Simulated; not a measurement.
# H8Hf4, a composed functional: a self-consistent calculation at fixed positions

Program: an electronic-structure code (development build), plane waves with its own PAW datasets. The cell is a slab in vacuum. It was generated, and needn't be a real material.

## Input

Lengths are in Å, energies in eV and positions fractional. Keys for the starting density, mixing and convergence are left out.

```yaml
crystal:
  lattice:
    - [3.450817, 0.0, 0.0]
    - [0.1084, 4.32844, 0.0]
    - [0.0, 0.0, 22.90921435]
  atoms:
    - { symbol: H, position: [0.263661, 0.050436, 0.3810203] }
    - { symbol: H, position: [0.686867, 0.556499, 0.44977043] }
    - { symbol: H, position: [0.196233, 0.092457, 0.53858877] }
    - { symbol: H, position: [0.688576, 0.576654, 0.62897025] }
    - { symbol: H, position: [0.237476, 0.491527, 0.38150132] }
    - { symbol: H, position: [0.679748, 0.010346, 0.4603258] }
    - { symbol: H, position: [0.211556, 0.517424, 0.53106006] }
    - { symbol: H, position: [0.662202, 0.075544, 0.60814786] }
    - { symbol: Hf, position: [0.709248, 0.751738, 0.37102975] }
    - { symbol: Hf, position: [0.171066, 0.254945, 0.46141585] }
    - { symbol: Hf, position: [0.705848, 0.838546, 0.52942235] }
    - { symbol: Hf, position: [0.181777, 0.317434, 0.60850549] }
kpoints:
  mp_grid: { grid: [5, 4, 1], shift: [0.0, 0.5, 0.0] }
magnetization:
  spin_polarized: false
scf:
  occupations: { method: fermi_dirac }
  lower_state_search: "off"
hamiltonian:
  pseudopotentials: { kind: paw }
  xc: { exchange: { b88: 0.3, rpw86: 0.7 }, correlation: lyp }
efield:
  axis: 3
  dipole_correction: true
basis:
  ecutwfc: 420
```

## Result

- Free energy: -63208.9072 eV per cell, -5267.4089 eV per atom (its zero depends on the PAW datasets)
- Energy extrapolated to zero smearing: -63208.8054 eV per cell
- Valence electrons: 112
- k-points at the start of the run: 10
- Spin: not polarised

Electrons near each atom are the smooth valence density's integral over a sphere (radii in Å: H 0.66, Hf 1.40). The spheres may overlap, only waves up to 11 Å⁻¹ are summed, and the values aren't ionic charges.

| Atom | Electrons |
|---|---|
| H 1 | 0.71 |
| H 2 | 0.74 |
| H 3 | 0.82 |
| H 4 | 0.68 |
| H 5 | 0.72 |
| H 6 | 0.82 |
| H 7 | 0.76 |
| H 8 | 0.75 |
| Hf 9 | 23.82 |
| Hf 10 | 24.17 |
| Hf 11 | 24.19 |
| Hf 12 | 23.99 |

Long-wave Fourier components of the smooth valence density, as its integral over the cell times exp(-iG·r), in electrons:

| h k l | d, Å | Re | Im |
|---|---|---|---|
| 0 0 1 | 22.909 | -94.9 | -4.01 |
| 0 0 2 | 11.455 | 53.3 | 3.35 |
| 0 0 3 | 7.636 | -9.78 | 2.13 |
| 0 0 4 | 5.727 | -15.4 | -7.77 |
| 0 0 5 | 4.582 | 15.3 | 8.19 |
| 0 1 0 | 4.328 | 1.95 | -1.76 |
| 0 1 1 | 4.253 | 14.8 | 0.26 |
| 0 1 -1 | 4.253 | -22.2 | 6.98 |
| 0 1 2 | 4.049 | -14.7 | -2.89 |
| 0 1 -2 | 4.049 | 30.6 | -11.1 |
| 0 0 6 | 3.818 | 1.75 | -1.71 |
| 0 1 3 | 3.766 | -5.02 | 6.14 |
| 0 1 -3 | 3.766 | -19.5 | 8.51 |
| 0 1 4 | 3.453 | 34.6 | -6.25 |

This state isn't known to be the ground state.
